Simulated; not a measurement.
# Au2Ag2Cl8, PBE: a self-consistent calculation at fixed positions

Program: an electronic-structure code (development build), plane waves with its own PAW datasets. The cell is a known structure type with other elements put in, then strained and with its atoms displaced. It was generated, and needn't be a real material.

## Input

Lengths are in Å, energies in eV and positions fractional. Keys for the starting density, mixing and convergence are left out.

```yaml
crystal:
  lattice:
    - [-0.072317, 5.640851, -0.092665]
    - [6.264808, -2.896765, -0.08152]
    - [2.250761, 0.125418, -9.549331]
  atoms:
    - { symbol: Au, position: [0.992868, 0.506525, 0.509403] }
    - { symbol: Au, position: [0.463659, 0.480744, 0.002446] }
    - { symbol: Ag, position: [0.242722, 0.012003, 0.739361] }
    - { symbol: Ag, position: [0.782506, 0.007418, 0.240848] }
    - { symbol: Cl, position: [0.829923, 0.126946, 0.567474] }
    - { symbol: Cl, position: [0.676907, 0.866431, 0.910591] }
    - { symbol: Cl, position: [0.216257, 0.848652, 0.425879] }
    - { symbol: Cl, position: [0.326902, 0.135154, 0.073726] }
    - { symbol: Cl, position: [0.647463, 0.491255, 0.648319] }
    - { symbol: Cl, position: [0.202598, 0.458468, 0.870995] }
    - { symbol: Cl, position: [0.282304, 0.433197, 0.391374] }
    - { symbol: Cl, position: [0.83323, 0.54031, 0.153091] }
kpoints:
  mp_grid: { grid: [4, 3, 2], shift: [0.5, 0.0, 0.0] }
magnetization:
  spin_polarized: false
scf:
  occupations: { method: fermi_dirac }
  lower_state_search: "off"
hamiltonian:
  pseudopotentials: { kind: paw }
  xc: pbe
basis:
  ecutwfc: 420
```

## Result

- Free energy: -50115.9297 eV per cell, -4176.3275 eV per atom (its zero depends on the PAW datasets)
- Energy extrapolated to zero smearing: -50115.9295 eV per cell
- Valence electrons: 132
- k-points at the start of the run: 12
- Spin: not polarised

Electrons near each atom are the smooth valence density's integral over a sphere (radii in Å: Au 1.40, Ag 1.40, Cl 1.28). The spheres may overlap, only waves up to 11 Å⁻¹ are summed, and the values aren't ionic charges.

| Atom | Electrons |
|---|---|
| Au 1 | 18.24 |
| Au 2 | 18.47 |
| Ag 3 | 17.64 |
| Ag 4 | 17.62 |
| Cl 5 | 6.22 |
| Cl 6 | 6.18 |
| Cl 7 | 6.41 |
| Cl 8 | 6.38 |
| Cl 9 | 6.21 |
| Cl 10 | 6.68 |
| Cl 11 | 6.23 |
| Cl 12 | 6.13 |

Long-wave Fourier components of the smooth valence density, as its integral over the cell times exp(-iG·r), in electrons:

| h k l | d, Å | Re | Im |
|---|---|---|---|
| 0 0 1 | 9.497 | -1.30 | 1.57 |
| 0 1 0 | 6.031 | -6.62 | -5.58 |
| 0 1 1 | 5.788 | 1.48 | -2.31 |
| 1 -1 0 | 5.171 | 7.80 | 1.50 |
| 1 0 0 | 5.045 | 3.17 | -5.03 |
| 0 0 2 | 4.749 | 8.69 | -4.96 |
| 1 0 1 | 4.726 | -9.02 | -5.24 |
| 1 -1 -1 | 4.696 | 12.2 | 2.57 |
| 0 1 -1 | 4.598 | -0.60 | -0.52 |
| 1 -1 1 | 4.402 | 52.5 | 4.26 |
| 0 1 2 | 4.288 | -57.5 | -2.06 |
| 1 0 -1 | 4.227 | -52.6 | 2.55 |
| 1 0 2 | 3.716 | 11.4 | -7.66 |
| 1 -1 -2 | 3.640 | 12.2 | 2.89 |

This state isn't known to be the ground state.
